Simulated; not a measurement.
# ReF6Rb2, a composed functional: a self-consistent calculation at fixed positions

Program: an electronic-structure code (development build), plane waves with its own PAW datasets. The cell is strained, with displaced atoms. It was generated, and needn't be a real material.

## Input

Lengths are in Å, energies in eV and positions fractional. Keys for the starting density, mixing and convergence are left out.

```yaml
crystal:
  lattice:
    - [2.980586, 5.120294, 0.024305]
    - [-3.018957, 5.142447, 0.004828]
    - [0.015333, 0.013241, 4.693444]
  atoms:
    - { symbol: Re, position: [0.996966, 0.005792, 0.998039] }
    - { symbol: F, position: [0.319247, 0.84545, 0.215842] }
    - { symbol: F, position: [0.839274, 0.312796, 0.230985] }
    - { symbol: F, position: [0.850152, 0.834294, 0.222169] }
    - { symbol: F, position: [0.158617, 0.161908, 0.780099] }
    - { symbol: F, position: [0.15679, 0.692927, 0.778464] }
    - { symbol: F, position: [0.684642, 0.158939, 0.776573] }
    - { symbol: Rb, position: [0.33672, 0.339906, 0.29932] }
    - { symbol: Rb, position: [0.666125, 0.668084, 0.701043] }
kpoints:
  mp_grid: { grid: [4, 4, 4], shift: [0.0, 0.5, 0.5] }
magnetization:
  spin_polarized: false
scf:
  occupations: { method: gaussian, width: 0.021 }
  lower_state_search: "off"
hamiltonian:
  pseudopotentials: { kind: paw }
  xc: { exchange: rpw86, correlation: pbe }
basis:
  ecutwfc: 420
```

## Result

- Free energy: -22446.6581 eV per cell, -2494.0731 eV per atom (its zero depends on the PAW datasets)
- Energy extrapolated to zero smearing: -22446.6550 eV per cell
- Valence electrons: 75
- k-points at the start of the run: 32
- Spin: not polarised

Electrons near each atom are the smooth valence density's integral over a sphere (radii in Å: Re 1.40, F 0.96, Rb 1.40). The spheres may overlap, only waves up to 11 Å⁻¹ are summed, and the values aren't ionic charges.

| Atom | Electrons |
|---|---|
| Re 1 | 14.37 |
| F 2 | 6.73 |
| F 3 | 6.74 |
| F 4 | 6.74 |
| F 5 | 6.75 |
| F 6 | 6.75 |
| F 7 | 6.74 |
| Rb 8 | 7.45 |
| Rb 9 | 7.45 |

Long-wave Fourier components of the smooth valence density, as its integral over the cell times exp(-iG·r), in electrons:

| h k l | d, Å | Re | Im |
|---|---|---|---|
| 0 1 0 | 5.196 | 14.0 | -0.17 |
| 1 0 0 | 5.162 | 14.0 | 0.23 |
| 1 1 0 | 5.131 | 14.5 | -0.13 |
| 0 0 1 | 4.693 | 14.0 | 0.10 |
| 0 1 -1 | 3.488 | 11.7 | -0.40 |
| 1 0 1 | 3.487 | 12.6 | -0.33 |
| 0 1 1 | 3.478 | 13.0 | 0.65 |
| 1 1 1 | 3.473 | 11.4 | -0.29 |
| 1 0 -1 | 3.458 | 11.1 | -0.56 |
| 1 1 -1 | 3.453 | 12.3 | -0.24 |
| 1 -1 0 | 3.000 | 5.75 | -0.19 |
| 1 2 0 | 2.981 | 5.72 | -1.07 |
| 2 1 0 | 2.962 | 5.53 | 0.61 |
| 0 2 0 | 2.598 | -12.2 | -0.09 |

This state isn't known to be the ground state.
